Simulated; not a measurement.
# S4K2Cr2, a composed functional: a self-consistent calculation at fixed positions

Program: an electronic-structure code (development build), plane waves with its own PAW datasets. The cell is strained, with displaced atoms. It was generated, and needn't be a real material.

## Input

Lengths are in Å, energies in eV and positions fractional. Keys for the starting density, mixing and convergence are left out.

```yaml
crystal:
  lattice:
    - [5.370244, 3.094195, -0.028223]
    - [-1.782076, 3.08033, 0.012979]
    - [-0.044164, -2.049832, 7.107101]
  atoms:
    - { symbol: S, position: [0.105513, 0.387551, 0.811561] }
    - { symbol: S, position: [0.648083, 0.906089, 0.78217] }
    - { symbol: S, position: [0.366299, 0.034163, 0.175248] }
    - { symbol: S, position: [0.871433, 0.654916, 0.199667] }
    - { symbol: K, position: [0.245675, 0.776546, 0.502755] }
    - { symbol: K, position: [0.761338, 0.291202, 0.462255] }
    - { symbol: Cr, position: [0.968375, 0.092118, 0.011982] }
    - { symbol: Cr, position: [0.495954, 0.472842, 0.992281] }
kpoints:
  mp_grid: { grid: [3, 5, 3], shift: [0.0, 0.5, 0.0] }
magnetization:
  spin_polarized: false
scf:
  occupations: { method: methfessel_paxton, width: 0.0346 }
  lower_state_search: "off"
hamiltonian:
  pseudopotentials: { kind: paw }
  xc: { exchange: { slater: 0.26, rpw86: 0.74 }, correlation: pbe }
basis:
  ecutwfc: 420
```

## Result

- Free energy: -13421.2296 eV per cell, -1677.6537 eV per atom (its zero depends on the PAW datasets)
- Energy extrapolated to zero smearing: -13421.2296 eV per cell
- Valence electrons: 70
- k-points at the start of the run: 23
- Spin: not polarised

Electrons near each atom are the smooth valence density's integral over a sphere (radii in Å: S 1.32, K 1.40, Cr 1.40). The spheres may overlap, only waves up to 11 Å⁻¹ are summed, and the values aren't ionic charges.

| Atom | Electrons |
|---|---|
| S 1 | 5.34 |
| S 2 | 5.32 |
| S 3 | 5.35 |
| S 4 | 5.46 |
| K 5 | 7.92 |
| K 6 | 7.99 |
| Cr 7 | 13.43 |
| Cr 8 | 13.15 |

Long-wave Fourier components of the smooth valence density, as its integral over the cell times exp(-iG·r), in electrons:

| h k l | d, Å | Re | Im |
|---|---|---|---|
| 0 0 1 | 7.109 | 17.2 | -1.70 |
| 1 0 0 | 6.125 | 1.54 | 2.97 |
| 1 0 -1 | 5.036 | -1.60 | 2.54 |
| 1 0 1 | 4.325 | 0.55 | 0.18 |
| 0 0 2 | 3.554 | 20.8 | 0.83 |
| 0 1 0 | 3.458 | -0.44 | -5.50 |
| 0 1 -1 | 3.446 | -1.02 | -5.95 |
| 1 0 -2 | 3.300 | 2.26 | 0.62 |
| 2 0 0 | 3.063 | 7.42 | 4.82 |
| 1 -1 0 | 3.061 | 4.49 | 3.66 |
| 1 1 -1 | 3.051 | 7.33 | 1.99 |
| 2 0 -1 | 2.983 | 17.5 | 3.12 |
| 1 1 0 | 2.964 | 17.7 | -4.31 |
| 1 -1 1 | 2.958 | 15.8 | 7.76 |

This state isn't known to be the ground state.
